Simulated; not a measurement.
# TeCu2Na2O6, r2SCAN: a self-consistent calculation at fixed positions

Program: an electronic-structure code (development build), plane waves with its own PAW datasets. The cell is strained, with displaced atoms. It was generated, and needn't be a real material.

## Input

Lengths are in Å, energies in eV and positions fractional. Keys for the starting density, mixing and convergence are left out.

```yaml
crystal:
  lattice:
    - [2.863674, 4.265131, 0.006927]
    - [2.799895, -4.223181, 0.034587]
    - [2.333277, 0.034906, -5.344589]
  atoms:
    - { symbol: Te, position: [0.034378, 0.030993, 0.9913] }
    - { symbol: Cu, position: [0.661677, 0.324967, 0.016134] }
    - { symbol: Cu, position: [0.349553, 0.659001, 0.995486] }
    - { symbol: Na, position: [0.175171, 0.802846, 0.499785] }
    - { symbol: Na, position: [0.779377, 0.180117, 0.516851] }
    - { symbol: O, position: [0.357296, 0.039926, 0.79357] }
    - { symbol: O, position: [0.951054, 0.639474, 0.230741] }
    - { symbol: O, position: [0.643639, 0.970868, 0.229618] }
    - { symbol: O, position: [0.068146, 0.35899, 0.795812] }
    - { symbol: O, position: [0.734091, 0.751812, 0.842783] }
    - { symbol: O, position: [0.238221, 0.257714, 0.150779] }
kpoints:
  mp_grid: { grid: [4, 4, 4], shift: [0.0, 0.5, 0.5] }
magnetization:
  spin_polarized: false
scf:
  occupations: { method: cold, width: 0.166 }
  lower_state_search: "off"
hamiltonian:
  pseudopotentials: { kind: paw }
  xc: r2scan
basis:
  ecutwfc: 500
```

## Result

- Free energy: -26641.7549 eV per cell, -2421.9777 eV per atom (its zero depends on the PAW datasets)
- Energy extrapolated to zero smearing: -26641.7587 eV per cell
- Valence electrons: 108
- k-points at the start of the run: 32
- Spin: not polarised

Electrons near each atom are the smooth valence density's integral over a sphere (radii in Å: Te 1.40, Cu 1.40, Na 1.40, O 0.95). The spheres may overlap, only waves up to 11 Å⁻¹ are summed, and the values aren't ionic charges.

| Atom | Electrons |
|---|---|
| Te 1 | 15.99 |
| Cu 2 | 18.88 |
| Cu 3 | 19.36 |
| Na 4 | 8.49 |
| Na 5 | 8.55 |
| O 6 | 5.89 |
| O 7 | 5.69 |
| O 8 | 5.72 |
| O 9 | 5.92 |
| O 10 | 5.74 |
| O 11 | 5.93 |

Long-wave Fourier components of the smooth valence density, as the integral over the cell of the density times exp(-iG·r), in electrons:

| h k l | d, Å | Re | Im |
|---|---|---|---|
| 0 0 1 | 5.362 | 42.0 | 0.00 |
| 1 0 0 | 4.460 | 1.14 | -1.68 |
| 0 1 0 | 4.417 | 4.24 | -3.13 |
| 1 -1 0 | 4.244 | -11.7 | 1.30 |
| 1 0 1 | 4.204 | -6.72 | -3.41 |
| 0 1 1 | 4.146 | -9.41 | -2.77 |
| 1 -1 1 | 3.338 | 8.42 | 4.37 |
| 1 -1 -1 | 3.317 | 13.5 | 1.03 |
| 1 0 -1 | 2.968 | -14.5 | -3.26 |
| 0 1 -1 | 2.962 | -10.3 | -5.05 |
| 1 1 1 | 2.817 | 25.2 | -6.72 |
| 1 0 2 | 2.747 | -4.80 | -0.01 |
| 0 1 2 | 2.725 | -12.0 | -0.58 |
| 0 0 2 | 2.681 | 29.8 | -0.14 |

This state isn't known to be the ground state.
